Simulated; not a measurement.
# Au4Nd2, PBE +U: a self-consistent calculation at fixed positions

Program: an electronic-structure code (development build), plane waves with its own PAW datasets. The cell is a known structure type with other elements put in, at an estimated volume. It was generated, and needn't be a real material.

## Input

Lengths are in Å, energies in eV and positions fractional. Keys for the starting density, mixing and convergence are left out.

```yaml
crystal:
  lattice:
    - [4.94881441, 0.0, 3.2360837]
    - [-2.4744067, 4.2858017, 0.0]
    - [4.94881441, 0.0, -3.2360837]
  atoms:
    - { symbol: Au, position: [0.41665, 0.6667, 0.91665], spin: 0.0 }
    - { symbol: Au, position: [0.91665, 0.6667, 0.41665], spin: 0.0 }
    - { symbol: Au, position: [0.0833, 0.3333, 0.5833], spin: 0.0 }
    - { symbol: Au, position: [0.5833, 0.3333, 0.0833], spin: 0.0 }
    - { symbol: Nd, position: [0.0, 0.0, 0.0], spin: 3.0 }
    - { symbol: Nd, position: [0.5, 0.0, 0.5], spin: 3.0 }
kpoints:
  mp_grid: { grid: [4, 4, 4], shift: [0.5, 0.0, 0.5] }
magnetization:
  spin_polarized: true
scf:
  occupations: { method: fermi_dirac, width: 0.0196 }
hamiltonian:
  pseudopotentials: { kind: paw }
  xc: pbe
  hubbard:
    projectors: all-electron-ortho-atomic
    sites: [{ species: Nd, l: f, u: 3.64, j: 0.8 }]
basis:
  ecutwfc: 420
```

## Result

- Free energy: -67264.6276 eV per cell, -11210.7713 eV per atom (its zero depends on the PAW datasets)
- Energy extrapolated to zero smearing: -67264.6239 eV per cell
- Valence electrons: 104
- k-points at the start of the run: 32 (the crystal's symmetry wasn't imposed)
- Spin: collinear
- Total spin moment of the cell: about 6.6 μB

Electrons near each atom are the smooth valence density's integral over a sphere (radii in Å: Au 1.40, Nd 1.40). The spheres may overlap, only waves up to 11 Å⁻¹ are summed, and the values aren't ionic charges. The spin moments are the program's own, from other spheres that don't overlap.

| Atom | Electrons | Spin moment, μB |
|---|---|---|
| Au 1 | 17.83 | -0.01 |
| Au 2 | 17.83 | -0.01 |
| Au 3 | 17.83 | -0.01 |
| Au 4 | 17.83 | -0.01 |
| Nd 5 | 11.46 | 3.14 |
| Nd 6 | 11.46 | 3.14 |

Long-wave Fourier components of the smooth valence density, as the integral over the cell of the density times exp(-iG·r), in electrons:

| h k l | d, Å | Re | Im |
|---|---|---|---|
| 0 1 0 | 4.286 | -11.3 | 0.00 |
| 1 0 1 | 4.286 | -11.3 | -0.01 |
| 1 -1 1 | 4.286 | -11.3 | -0.01 |
| 1 0 -1 | 3.236 | -35.8 | 0.00 |
| 1 1 -1 | 2.583 | 30.6 | 0.00 |
| 1 -1 -1 | 2.583 | 30.5 | 0.00 |
| 0 0 2 | 2.583 | 30.6 | 0.01 |
| 2 0 0 | 2.583 | 30.6 | 0.01 |
| 0 1 -2 | 2.583 | 30.6 | -0.01 |
| 2 -1 0 | 2.583 | 30.6 | 0.01 |
| 1 1 1 | 2.474 | 48.0 | 0.01 |
| 1 -2 1 | 2.474 | 48.0 | 0.01 |
| 2 -1 2 | 2.474 | 48.0 | 0.02 |
| 0 2 0 | 2.143 | -8.36 | 0.00 |

This state isn't known to be the ground state. An open f shell has many self-consistent states, and a run often ends in a higher one.
